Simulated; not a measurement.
# Ti3B2Er, PBE: a self-consistent calculation at fixed positions

Program: an electronic-structure code (development build), plane waves with its own PAW datasets. The cell is a known structure type with other elements put in, at an estimated volume. It was generated, and needn't be a real material.

## Input

Lengths are in Å, energies in eV and positions fractional. Keys for the starting density, mixing and convergence are left out.

```yaml
crystal:
  lattice:
    - [5.51688686, 0.0, 0.0]
    - [2.75844394, -4.78026874, 0.0]
    - [0.05005914, 0.0, -3.19400803]
  atoms:
    - { symbol: Ti, position: [0.5, 0.5, 0.5] }
    - { symbol: Ti, position: [0.0, 0.5, 0.5] }
    - { symbol: B, position: [0.336, 0.328, 0.0] }
    - { symbol: B, position: [0.664, 0.672, 0.0] }
    - { symbol: Er, position: [0.0, 0.0, 0.0] }
    - { symbol: Ti, position: [0.5, 0.0, 0.5] }
kpoints:
  mp_grid: { grid: [4, 4, 6], shift: [0.0, 0.5, 0.5] }
magnetization:
  spin_polarized: true
scf:
  occupations: { method: fermi_dirac }
hamiltonian:
  pseudopotentials: { kind: paw }
  xc: pbe
basis:
  ecutwfc: 420
```

## Result

- Free energy: -19899.5573 eV per cell, -3316.5929 eV per atom (its zero depends on the PAW datasets)
- Energy extrapolated to zero smearing: -19899.4447 eV per cell
- Valence electrons: 64
- k-points at the start of the run: 48 (the crystal's symmetry wasn't imposed)
- Spin: collinear
- Total spin moment of the cell: about 2.5 μB

Electrons near each atom are the smooth valence density's integral over a sphere (radii in Å: Ti 1.40, B 1.15, Er 1.40). The spheres may overlap, only waves up to 11 Å⁻¹ are summed, and the values aren't ionic charges. The spin moments are the program's own, from other spheres that don't overlap.

| Atom | Electrons | Spin moment, μB |
|---|---|---|
| Ti 1 | 11.28 | 0.00 |
| Ti 2 | 11.28 | 0.00 |
| B 3 | 3.00 | 0.00 |
| B 4 | 3.00 | 0.00 |
| Er 5 | 20.05 | 2.61 |
| Ti 6 | 11.33 | 0.00 |

Long-wave Fourier components of the smooth valence density, as its integral over the cell times exp(-iG·r), in electrons:

| h k l | d, Å | Re | Im |
|---|---|---|---|
| 0 1 0 | 4.780 | 6.36 | 0.00 |
| 1 1 0 | 4.778 | 6.14 | 0.00 |
| 1 0 0 | 4.778 | 6.14 | 0.00 |
| 0 0 1 | 3.194 | -4.84 | 0.00 |
| 1 2 0 | 2.759 | 9.53 | 0.00 |
| 1 -1 0 | 2.759 | 9.53 | 0.00 |
| 2 1 0 | 2.758 | 9.54 | 0.00 |
| 1 1 1 | 2.672 | 18.7 | 0.00 |
| 1 0 1 | 2.672 | 18.7 | 0.00 |
| 0 1 1 | 2.656 | 18.7 | 0.00 |
| 0 1 -1 | 2.656 | 18.7 | 0.00 |
| 1 1 -1 | 2.639 | 18.6 | 0.00 |
| 1 0 -1 | 2.639 | 18.6 | 0.00 |
| 0 2 0 | 2.390 | 28.8 | 0.00 |

This state isn't known to be the ground state. An open f shell has many self-consistent states, and a run often ends in a higher one.
